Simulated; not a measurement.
# Ni2Si2La, HSE06: a self-consistent calculation at fixed positions

Program: an electronic-structure code (development build), plane waves with its own PAW datasets. The cell is a known structure type with other elements put in, at an estimated volume. It was generated, and needn't be a real material.

## Input

Lengths are in Å, energies in eV and positions fractional. Keys for the starting density, mixing and convergence are left out.

```yaml
crystal:
  lattice:
    - [0.0, 4.004011, 0.0]
    - [4.004011, 0.0, 0.0]
    - [2.002006, 2.002006, -5.163656]
  atoms:
    - { symbol: Ni, position: [0.75, 0.25, 0.5], spin: 2.0 }
    - { symbol: Ni, position: [0.25, 0.75, 0.5], spin: -2.0 }
    - { symbol: Si, position: [0.381, 0.381, 0.238], spin: 0.0 }
    - { symbol: Si, position: [0.619, 0.619, 0.762], spin: 0.0 }
    - { symbol: La, position: [0.0, 0.0, 0.0], spin: 0.0 }
kpoints:
  mp_grid: { grid: [5, 5, 4], shift: [0, 0, 0] }
magnetization:
  spin_polarized: true
scf:
  occupations: { method: fermi_dirac }
hamiltonian:
  pseudopotentials: { kind: paw }
  xc: hse06
basis:
  ecutwfc: 420
```

## Result

- Free energy: -19206.4473 eV per cell, -3841.2895 eV per atom (its zero depends on the PAW datasets)
- Energy extrapolated to zero smearing: -19206.4342 eV per cell
- Valence electrons: 55
- k-points at the start of the run: 33
- Spin: collinear
- Total spin moment of the cell: about -1.4 μB

Electrons near each atom are the smooth valence density's integral over a sphere (radii in Å: Ni 1.38, Si 1.40, La 1.40). The spheres may overlap, only waves up to 11 Å⁻¹ are summed, and the values aren't ionic charges. The spin moments are the program's own, from other spheres that don't overlap.

| Atom | Electrons | Spin moment, μB |
|---|---|---|
| Ni 1 | 17.73 | -0.74 |
| Ni 2 | 17.73 | -0.74 |
| Si 3 | 3.57 | -0.01 |
| Si 4 | 3.57 | -0.01 |
| La 5 | 8.25 | -0.03 |

Long-wave Fourier components of the smooth valence density, as its integral over the cell times exp(-iG·r), in electrons:

| h k l | d, Å | Re | Im |
|---|---|---|---|
| 0 0 1 | 5.164 | -24.6 | 0.00 |
| 0 1 0 | 3.733 | 2.90 | 0.00 |
| 0 1 1 | 3.733 | 2.90 | 0.00 |
| 1 0 0 | 3.733 | 2.90 | 0.00 |
| 1 0 1 | 3.733 | 2.90 | 0.00 |
| 1 1 1 | 2.831 | -21.2 | 0.00 |
| 1 -1 0 | 2.831 | -21.2 | 0.00 |
| 0 1 -1 | 2.610 | 3.81 | 0.00 |
| 1 0 -1 | 2.610 | 3.81 | 0.00 |
| 0 1 2 | 2.610 | 3.81 | 0.00 |
| 1 0 2 | 2.610 | 3.81 | 0.00 |
| 0 0 2 | 2.582 | 26.7 | 0.00 |
| 1 1 0 | 2.483 | 27.3 | 0.00 |
| 1 -1 1 | 2.483 | 27.3 | 0.00 |

This state isn't known to be the ground state.
